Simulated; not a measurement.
# Co2I4, HSE06: a self-consistent calculation at fixed positions

Program: an electronic-structure code (development build), plane waves with its own PAW datasets. The cell is strained, with displaced atoms. It was generated, and needn't be a real material.

## Input

Lengths are in Å, energies in eV and positions fractional. Keys for the starting density, mixing and convergence are left out.

```yaml
crystal:
  lattice:
    - [5.625457, 3.267883, 0.212059]
    - [-2.045407, 3.562773, 0.008129]
    - [0.171229, 0.114622, 6.669369]
  atoms:
    - { symbol: Co, position: [0.982716, 0.998656, 0.0346] }
    - { symbol: Co, position: [0.532053, 0.511287, 0.977958] }
    - { symbol: I, position: [0.189449, 0.549064, 0.253429] }
    - { symbol: I, position: [0.669436, 0.02566, 0.249498] }
    - { symbol: I, position: [0.335209, 0.037634, 0.724717] }
    - { symbol: I, position: [0.861476, 0.450728, 0.743181] }
kpoints:
  mp_grid: { grid: [2, 3, 2], shift: [0, 0, 0] }
magnetization:
  spin_polarized: false
scf:
  occupations: { method: gaussian, width: 0.2741 }
hamiltonian:
  pseudopotentials: { kind: paw }
  xc: hse06
basis:
  ecutwfc: 420
```

## Result

The hybrid ran on the mesh above. Its free energy and density were then corrected to a 3×5×3 mesh, by adding the change that a PBE run showed between the two meshes.

- Free energy: -40316.6669 eV per cell, -6719.4445 eV per atom (its zero depends on the PAW datasets)
- Valence electrons: 102
- k-points at the start of the run: 8
- Spin: not polarised

Electrons near each atom are the smooth valence density's integral over a sphere (radii in Å: Co 1.39, I 1.40). The spheres may overlap, only waves up to 11 Å⁻¹ are summed, and the values aren't ionic charges.

| Atom | Electrons |
|---|---|
| Co 1 | 16.23 |
| Co 2 | 16.08 |
| I 3 | 15.06 |
| I 4 | 15.12 |
| I 5 | 15.04 |
| I 6 | 15.09 |

Long-wave Fourier components of the smooth valence density, as the integral over the cell of the density times exp(-iG·r), in electrons:

| h k l | d, Å | Re | Im |
|---|---|---|---|
| 0 0 1 | 6.659 | 27.8 | -1.38 |
| 1 0 0 | 6.496 | 0.54 | 2.60 |
| 1 0 1 | 4.805 | 0.99 | 4.42 |
| 1 0 -1 | 4.509 | 0.25 | 7.95 |
| 0 1 0 | 4.108 | 0.75 | -3.85 |
| 0 1 1 | 3.502 | 6.44 | -3.53 |
| 0 1 -1 | 3.490 | -8.75 | 6.56 |
| 1 1 0 | 3.480 | 9.36 | 1.34 |
| 1 -1 0 | 3.464 | -0.50 | 0.40 |
| 0 0 2 | 3.329 | -18.8 | -5.97 |
| 2 0 0 | 3.248 | 4.16 | 1.23 |
| 1 1 1 | 3.132 | 63.9 | -8.47 |
| 1 -1 1 | 3.113 | 58.0 | 1.45 |
| 1 0 2 | 3.042 | -2.66 | -2.62 |

This state isn't known to be the ground state. Spin polarisation was switched off, and a magnetic state may lie much lower.
